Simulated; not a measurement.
# Cu4Sb4S8, PBE: a self-consistent calculation at fixed positions

Program: an electronic-structure code (development build), plane waves with its own PAW datasets. The cell is a slab in vacuum. It was generated, and needn't be a real material.

## Input

Lengths are in Å, energies in eV and positions fractional. Keys for the starting density, mixing and convergence are left out.

```yaml
crystal:
  lattice:
    - [6.982933, 0.0, 0.0]
    - [-0.093314, -14.142339, 0.0]
    - [0.0, 0.0, 11.552981]
  atoms:
    - { symbol: Cu, position: [0.012331, 0.17303, 0.255488] }
    - { symbol: Cu, position: [0.875058, 0.674132, 0.116396] }
    - { symbol: Cu, position: [0.370638, 0.326336, 0.129073] }
    - { symbol: Cu, position: [0.52379, 0.828349, 0.264992] }
    - { symbol: Sb, position: [0.497954, 0.062188, 0.261608] }
    - { symbol: Sb, position: [0.383855, 0.562127, 0.111287] }
    - { symbol: Sb, position: [0.866668, 0.437053, 0.127295] }
    - { symbol: Sb, position: [0.027787, 0.942726, 0.236209] }
    - { symbol: S, position: [0.789831, 0.086854, 0.146861] }
    - { symbol: S, position: [0.114822, 0.593294, 0.220488] }
    - { symbol: S, position: [0.150303, 0.403869, 0.01695] }
    - { symbol: S, position: [0.456529, 0.895876, 0.082465] }
    - { symbol: S, position: [0.291752, 0.174865, 0.154575] }
    - { symbol: S, position: [0.596328, 0.674546, 0.224598] }
    - { symbol: S, position: [0.642422, 0.326162, 0.009598] }
    - { symbol: S, position: [0.971655, 0.819511, 0.081617] }
kpoints:
  mp_grid: { grid: [3, 2, 1], shift: [0.0, 0.0, 0.0] }
magnetization:
  spin_polarized: false
scf:
  occupations: { method: fermi_dirac }
  lower_state_search: "off"
hamiltonian:
  pseudopotentials: { kind: paw }
  xc: pbe
basis:
  ecutwfc: 420
```

## Result

- Free energy: -59650.1662 eV per cell, -3728.1354 eV per atom (its zero depends on the PAW datasets)
- Energy extrapolated to zero smearing: -59650.0270 eV per cell
- Valence electrons: 184
- k-points at the start of the run: 4
- Spin: not polarised

Electrons near each atom are the smooth valence density's integral over a sphere (radii in Å: Cu 1.40, Sb 1.40, S 1.32). The spheres may overlap, only waves up to 11 Å⁻¹ are summed, and the values aren't ionic charges.

| Atom | Electrons |
|---|---|
| Cu 1 | 18.30 |
| Cu 2 | 18.51 |
| Cu 3 | 18.52 |
| Cu 4 | 18.24 |
| Sb 5 | 12.93 |
| Sb 6 | 13.01 |
| Sb 7 | 12.94 |
| Sb 8 | 12.82 |
| S 9 | 5.20 |
| S 10 | 5.34 |
| S 11 | 5.28 |
| S 12 | 4.97 |
| S 13 | 5.33 |
| S 14 | 5.28 |
| S 15 | 5.11 |
| S 16 | 5.19 |

Long-wave Fourier components of the smooth valence density, as its integral over the cell times exp(-iG·r), in electrons:

| h k l | d, Å | Re | Im |
|---|---|---|---|
| 0 1 0 | 14.142 | 0.17 | 0.03 |
| 0 0 1 | 11.553 | 75.5 | -138 |
| 0 1 1 | 8.947 | -26.4 | -18.0 |
| 0 1 -1 | 8.947 | -33.0 | 12.1 |
| 0 2 0 | 7.071 | -7.46 | 0.17 |
| 1 0 0 | 6.983 | -1.26 | -1.63 |
| 1 -1 0 | 6.278 | 16.8 | 7.00 |
| 1 1 0 | 6.245 | -22.4 | -3.20 |
| 0 2 1 | 6.031 | -12.4 | 14.6 |
| 0 2 -1 | 6.031 | 6.08 | 3.72 |
| 1 0 1 | 5.976 | 0.79 | 0.41 |
| 1 0 -1 | 5.976 | 4.29 | -1.07 |
| 0 0 2 | 5.777 | -54.2 | -77.9 |
| 1 -1 1 | 5.516 | 22.8 | -26.9 |

This state isn't known to be the ground state.
